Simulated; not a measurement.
# CK2O6, r2SCAN: a self-consistent calculation at fixed positions

Program: an electronic-structure code (development build), plane waves with its own PAW datasets. The cell is a known structure type with other elements put in, at an estimated volume. It was generated, and needn't be a real material.

## Input

Lengths are in Å, energies in eV and positions fractional. Keys for the starting density, mixing and convergence are left out.

```yaml
crystal:
  lattice:
    - [0.0, 3.714806, 3.714806]
    - [3.714806, 0.0, 3.714806]
    - [3.714806, 3.714806, 0.0]
  atoms:
    - { symbol: C, position: [0.0, 0.0, 0.0] }
    - { symbol: K, position: [0.25, 0.25, 0.25] }
    - { symbol: K, position: [0.75, 0.75, 0.75] }
    - { symbol: O, position: [0.7905, 0.2095, 0.2095] }
    - { symbol: O, position: [0.2095, 0.7905, 0.2095] }
    - { symbol: O, position: [0.2095, 0.7905, 0.7905] }
    - { symbol: O, position: [0.7905, 0.2095, 0.7905] }
    - { symbol: O, position: [0.2095, 0.2095, 0.7905] }
    - { symbol: O, position: [0.7905, 0.7905, 0.2095] }
kpoints:
  mp_grid: { grid: [4, 4, 4], shift: [0.0, 0.0, 0.0] }
magnetization:
  spin_polarized: false
scf:
  occupations: { method: methfessel_paxton, width: 0.0197 }
  lower_state_search: "off"
hamiltonian:
  pseudopotentials: { kind: paw }
  xc: r2scan
basis:
  ecutwfc: 500
```

## Result

- Free energy: -6730.4401 eV per cell, -747.8267 eV per atom (its zero depends on the PAW datasets)
- Energy extrapolated to zero smearing: -6730.4401 eV per cell
- Valence electrons: 58
- k-points at the start of the run: 8
- Spin: not polarised

Electrons near each atom are the smooth valence density's integral over a sphere (radii in Å: C 1.06, K 1.40, O 0.95). The spheres may overlap, only waves up to 11 Å⁻¹ are summed, and the values aren't ionic charges.

| Atom | Electrons |
|---|---|
| C 1 | 4.83 |
| K 2 | 7.99 |
| K 3 | 7.99 |
| O 4 | 5.50 |
| O 5 | 5.50 |
| O 6 | 5.50 |
| O 7 | 5.50 |
| O 8 | 5.50 |
| O 9 | 5.50 |

Long-wave Fourier components of the smooth valence density, as its integral over the cell times exp(-iG·r), in electrons:

| h k l | d, Å | Re | Im |
|---|---|---|---|
| 1 1 1 | 4.290 | 10.4 | 0.00 |
| 0 0 1 | 4.290 | 10.4 | 0.00 |
| 0 1 0 | 4.290 | 10.4 | 0.00 |
| 1 0 0 | 4.290 | 10.4 | 0.00 |
| 0 1 1 | 3.715 | 1.46 | 0.00 |
| 1 0 1 | 3.715 | 1.46 | 0.00 |
| 1 1 0 | 3.715 | 1.46 | 0.00 |
| 1 1 2 | 2.627 | 4.65 | 0.00 |
| 1 2 1 | 2.627 | 4.65 | 0.00 |
| 1 -1 0 | 2.627 | 4.65 | 0.00 |
| 2 1 1 | 2.627 | 4.65 | 0.00 |
| 0 1 -1 | 2.627 | 4.65 | 0.00 |
| 1 0 -1 | 2.627 | 4.65 | 0.00 |
| 0 1 2 | 2.240 | 0.05 | 0.00 |

This state isn't known to be the ground state.
